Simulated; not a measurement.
# GdPd2Al3, r2SCAN +U: a self-consistent calculation at fixed positions

Program: an electronic-structure code (development build), plane waves with its own PAW datasets. The cell is strained, with displaced atoms. It was generated, and needn't be a real material.

## Input

Lengths are in Å, energies in eV and positions fractional. Keys for the starting density, mixing and convergence are left out.

```yaml
crystal:
  lattice:
    - [5.463152, -0.04542, 0.073413]
    - [-2.770911, 4.703116, -0.015612]
    - [0.057099, 0.018945, 4.334989]
  atoms:
    - { symbol: Gd, position: [0.013649, 0.953984, 0.00997] }
    - { symbol: Pd, position: [0.359351, 0.703663, 0.036449] }
    - { symbol: Pd, position: [0.674189, 0.311586, 0.897062] }
    - { symbol: Al, position: [0.494181, 0.0, 0.436899] }
    - { symbol: Al, position: [0.496492, 0.527098, 0.477436] }
    - { symbol: Al, position: [0.009188, 0.493091, 0.480012] }
kpoints:
  mp_grid: { grid: [4, 4, 4], shift: [0.0, 0.0, 0.0] }
magnetization:
  spin_polarized: true
scf:
  occupations: { method: cold, width: 0.0318 }
hamiltonian:
  pseudopotentials: { kind: paw }
  xc: r2scan
  hubbard:
    projectors: all-electron-ortho-atomic
    sites:
      - { species: Gd, l: f, u_eff: 6.55 }
      - { species: Pd, l: d, u_eff: 1.02 }
basis:
  ecutwfc: 500
```

## Result

- Free energy: -24941.9956 eV per cell, -4156.9993 eV per atom (its zero depends on the PAW datasets)
- Energy extrapolated to zero smearing: -24941.9958 eV per cell
- Valence electrons: 63
- k-points at the start of the run: 36
- Spin: collinear
- Total spin moment of the cell: about 7.7 μB

Electrons near each atom are the smooth valence density's integral over a sphere (radii in Å: Gd 1.40, Pd 1.40, Al 1.40). The spheres may overlap, only waves up to 11 Å⁻¹ are summed, and the values aren't ionic charges. The spin moments are the program's own, from other spheres that don't overlap.

| Atom | Electrons | Spin moment, μB |
|---|---|---|
| Gd 1 | 15.63 | 7.16 |
| Pd 2 | 17.64 | 0.01 |
| Pd 3 | 17.51 | 0.01 |
| Al 4 | 2.53 | 0.00 |
| Al 5 | 2.22 | 0.01 |
| Al 6 | 2.34 | 0.01 |

Long-wave Fourier components of the smooth valence density, as its integral over the cell times exp(-iG·r), in electrons:

| h k l | d, Å | Re | Im |
|---|---|---|---|
| 1 -1 0 | 4.752 | -6.86 | -3.67 |
| 1 0 0 | 4.683 | -4.13 | 0.36 |
| 0 1 0 | 4.680 | 1.79 | 4.64 |
| 0 0 1 | 4.334 | 35.0 | 3.72 |
| 1 -1 1 | 3.232 | 5.54 | -5.38 |
| 1 0 1 | 3.225 | -9.57 | -3.40 |
| 0 1 1 | 3.194 | 13.8 | 2.65 |
| 1 -1 -1 | 3.173 | -10.0 | 1.94 |
| 0 1 -1 | 3.165 | -5.87 | 8.08 |
| 1 0 -1 | 3.138 | 8.10 | 0.63 |
| 2 -1 0 | 2.731 | 29.4 | -7.70 |
| 1 -2 0 | 2.729 | 27.6 | -6.17 |
| 1 1 0 | 2.689 | 29.2 | -1.33 |
| 2 -2 0 | 2.376 | 1.13 | -4.96 |

This state isn't known to be the ground state.
